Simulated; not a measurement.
# B3N6LiSr4, r2SCAN: a self-consistent calculation at fixed positions

Program: an electronic-structure code (development build), plane waves with its own PAW datasets. The cell is a slab in vacuum. It was generated, and needn't be a real material.

## Input

Lengths are in Å, energies in eV and positions fractional. Keys for the starting density, mixing and convergence are left out.

```yaml
crystal:
  lattice:
    - [6.462292, 0.0, 0.0]
    - [-2.299679, 6.110043, 0.0]
    - [0.0, 0.0, 14.228613]
  atoms:
    - { symbol: B, position: [0.806771, 0.162678, 0.12195] }
    - { symbol: B, position: [0.304164, 0.660099, 0.122884] }
    - { symbol: B, position: [0.063277, 0.916823, 0.308221] }
    - { symbol: "N", position: [0.937682, 0.06752, 0.052625] }
    - { symbol: "N", position: [0.248972, 0.758722, 0.056397] }
    - { symbol: "N", position: [0.732519, 0.24714, 0.197125] }
    - { symbol: "N", position: [0.419832, 0.564978, 0.193432] }
    - { symbol: "N", position: [0.868402, 0.736424, 0.313777] }
    - { symbol: "N", position: [0.263287, 0.102459, 0.314651] }
    - { symbol: Li, position: [0.58189, 0.404439, 0.316516] }
    - { symbol: Sr, position: [0.344477, 0.178255, 0.117194] }
    - { symbol: Sr, position: [0.087849, 0.411504, 0.320463] }
    - { symbol: Sr, position: [0.844817, 0.663391, 0.123249] }
    - { symbol: Sr, position: [0.581724, 0.91701, 0.316504] }
kpoints:
  mp_grid: { grid: [3, 3, 1], shift: [0.5, 0.0, 0.0] }
magnetization:
  spin_polarized: false
scf:
  occupations: { method: fermi_dirac, width: 0.1269 }
  lower_state_search: "off"
hamiltonian:
  pseudopotentials: { kind: paw }
  xc: r2scan
basis:
  ecutwfc: 500
```

## Result

- Free energy: -17213.3092 eV per cell, -1229.5221 eV per atom (its zero depends on the PAW datasets)
- Energy extrapolated to zero smearing: -17213.2399 eV per cell
- Valence electrons: 82
- k-points at the start of the run: 5
- Spin: not polarised

Electrons near each atom are the smooth valence density's integral over a sphere (radii in Å: B 1.15, N 1.02, Li 1.40, Sr 1.40). The spheres may overlap, only waves up to 11 Å⁻¹ are summed, and the values aren't ionic charges.

| Atom | Electrons |
|---|---|
| B 1 | 3.67 |
| B 2 | 4.20 |
| B 3 | 3.92 |
| N 4 | 4.70 |
| N 5 | 5.08 |
| N 6 | 5.07 |
| N 7 | 4.89 |
| N 8 | 5.00 |
| N 9 | 4.94 |
| Li 10 | 2.62 |
| Sr 11 | 8.03 |
| Sr 12 | 8.01 |
| Sr 13 | 8.02 |
| Sr 14 | 8.05 |

Long-wave Fourier components of the smooth valence density, as its integral over the cell times exp(-iG·r), in electrons:

| h k l | d, Å | Re | Im |
|---|---|---|---|
| 0 0 1 | 14.229 | 17.0 | -61.4 |
| 0 0 2 | 7.114 | -20.2 | -10.8 |
| 0 1 0 | 6.110 | 3.50 | 1.21 |
| 1 0 0 | 6.048 | 2.73 | -1.92 |
| 0 1 1 | 5.614 | 1.04 | 0.71 |
| 0 1 -1 | 5.614 | 1.73 | 1.21 |
| 1 0 1 | 5.566 | 1.83 | -1.29 |
| 1 0 -1 | 5.566 | 1.20 | -2.17 |
| 1 -1 0 | 5.341 | 1.89 | -1.63 |
| 1 -1 1 | 5.000 | -0.82 | -4.72 |
| 1 -1 -1 | 5.000 | 1.85 | -1.50 |
| 0 0 3 | 4.743 | 11.0 | -7.63 |
| 0 1 2 | 4.635 | 3.59 | 5.42 |
| 0 1 -2 | 4.635 | 5.33 | -0.07 |

This state isn't known to be the ground state.
